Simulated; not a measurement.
# Rb2Sb2Li2, PBE: a self-consistent calculation at fixed positions

Program: an electronic-structure code (development build), plane waves with its own PAW datasets. The cell is a known structure type with other elements put in, then strained and with its atoms displaced. It was generated, and needn't be a real material.

## Input

Lengths are in Å, energies in eV and positions fractional. Keys for the starting density, mixing and convergence are left out.

```yaml
crystal:
  lattice:
    - [5.061003, -0.059345, -0.015979]
    - [-2.581895, 4.323062, 0.11776]
    - [-0.029406, 0.233258, 9.073372]
  atoms:
    - { symbol: Rb, position: [0.001755, 0.03926, 0.014769] }
    - { symbol: Rb, position: [0.978379, 0.955688, 0.51708] }
    - { symbol: Sb, position: [0.744194, 0.427038, 0.243917] }
    - { symbol: Sb, position: [0.370769, 0.697727, 0.764753] }
    - { symbol: Li, position: [0.379379, 0.661541, 0.252119] }
    - { symbol: Li, position: [0.650245, 0.242574, 0.736483] }
kpoints:
  mp_grid: { grid: [4, 4, 2], shift: [0.0, 0.5, 0.5] }
magnetization:
  spin_polarized: false
scf:
  occupations: { method: fermi_dirac }
  lower_state_search: "off"
hamiltonian:
  pseudopotentials: { kind: paw }
  xc: pbe
basis:
  ecutwfc: 420
```

## Result

- Free energy: -19913.8248 eV per cell, -3318.9708 eV per atom (its zero depends on the PAW datasets)
- Energy extrapolated to zero smearing: -19913.7057 eV per cell
- Valence electrons: 54
- k-points at the start of the run: 16
- Spin: not polarised

Electrons near each atom are the smooth valence density's integral over a sphere (radii in Å: Rb 1.40, Sb 1.40, Li 1.40). The spheres may overlap, only waves up to 11 Å⁻¹ are summed, and the values aren't ionic charges.

| Atom | Electrons |
|---|---|
| Rb 1 | 7.50 |
| Rb 2 | 7.48 |
| Sb 3 | 13.10 |
| Sb 4 | 13.12 |
| Li 5 | 2.59 |
| Li 6 | 2.74 |

Long-wave Fourier components of the smooth valence density, as its integral over the cell times exp(-iG·r), in electrons:

| h k l | d, Å | Re | Im |
|---|---|---|---|
| 0 0 1 | 9.064 | 1.61 | 0.07 |
| 0 0 2 | 4.532 | -15.7 | -1.46 |
| 1 -1 0 | 4.403 | -0.56 | 1.23 |
| 1 0 0 | 4.314 | 0.68 | 4.08 |
| 0 1 0 | 4.288 | -3.49 | 5.56 |
| 1 -1 -1 | 4.010 | 15.7 | 4.54 |
| 0 1 1 | 3.955 | -12.1 | 5.64 |
| 1 0 1 | 3.928 | 14.9 | -7.89 |
| 1 -1 1 | 3.913 | -16.5 | 0.76 |
| 1 0 -1 | 3.864 | -15.8 | 5.39 |
| 0 1 -1 | 3.802 | 10.5 | -9.31 |
| 1 -1 -2 | 3.208 | 21.1 | 1.91 |
| 0 1 2 | 3.198 | 18.5 | -5.88 |
| 1 0 2 | 3.158 | 20.0 | -5.04 |

This state isn't known to be the ground state.
